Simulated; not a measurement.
# Tm2Co4, PBE: a self-consistent calculation at fixed positions

Program: an electronic-structure code (development build), plane waves with its own PAW datasets. The cell is strained, with displaced atoms. It was generated, and needn't be a real material.

## Input

Lengths are in Å, energies in eV and positions fractional. Keys for the starting density, mixing and convergence are left out.

```yaml
crystal:
  lattice:
    - [0.014459, 3.575696, 3.595044]
    - [3.61739, -0.014387, 3.62389]
    - [3.59794, 3.585092, 0.005063]
  atoms:
    - { symbol: Tm, position: [0.002402, 0.004503, 0.991186] }
    - { symbol: Tm, position: [0.24206, 0.259955, 0.271525] }
    - { symbol: Co, position: [0.613626, 0.572934, 0.653102] }
    - { symbol: Co, position: [0.159833, 0.597436, 0.656043] }
    - { symbol: Co, position: [0.650378, 0.592505, 0.140432] }
    - { symbol: Co, position: [0.649883, 0.150973, 0.601323] }
kpoints:
  mp_grid: { grid: [4, 4, 4], shift: [0.0, 0.0, 0.5] }
magnetization:
  spin_polarized: false
scf:
  occupations: { method: fermi_dirac }
  lower_state_search: "off"
hamiltonian:
  pseudopotentials: { kind: paw }
  xc: pbe
basis:
  ecutwfc: 420
```

## Result

- Free energy: -46327.1513 eV per cell, -7721.1919 eV per atom (its zero depends on the PAW datasets)
- Energy extrapolated to zero smearing: -46326.6513 eV per cell
- Valence electrons: 114
- k-points at the start of the run: 32
- Spin: not polarised

Electrons near each atom are the smooth valence density's integral over a sphere (radii in Å: Tm 1.40, Co 1.39). The spheres may overlap, only waves up to 11 Å⁻¹ are summed, and the values aren't ionic charges.

| Atom | Electrons |
|---|---|
| Tm 1 | 21.05 |
| Tm 2 | 21.09 |
| Co 3 | 16.89 |
| Co 4 | 16.80 |
| Co 5 | 16.74 |
| Co 6 | 16.84 |

Long-wave Fourier components of the smooth valence density, as its integral over the cell times exp(-iG·r), in electrons:

| h k l | d, Å | Re | Im |
|---|---|---|---|
| 0 1 0 | 4.179 | -11.1 | -8.11 |
| 1 1 1 | 4.157 | -5.99 | 5.22 |
| 0 0 1 | 4.149 | -2.78 | 4.00 |
| 1 0 0 | 4.135 | -0.73 | 1.94 |
| 1 1 0 | 3.607 | 10.9 | -0.16 |
| 0 1 1 | 3.600 | 0.81 | 3.96 |
| 1 0 1 | 3.587 | 7.51 | 0.65 |
| 1 2 1 | 2.560 | 30.3 | -4.47 |
| 0 1 -1 | 2.552 | 27.1 | 9.64 |
| 1 -1 0 | 2.543 | 27.9 | -0.90 |
| 1 1 2 | 2.540 | 26.7 | -6.91 |
| 1 0 -1 | 2.536 | 27.1 | 1.97 |
| 2 1 1 | 2.535 | 28.9 | -5.74 |
| 1 2 0 | 2.183 | 22.9 | 25.6 |

This state isn't known to be the ground state.
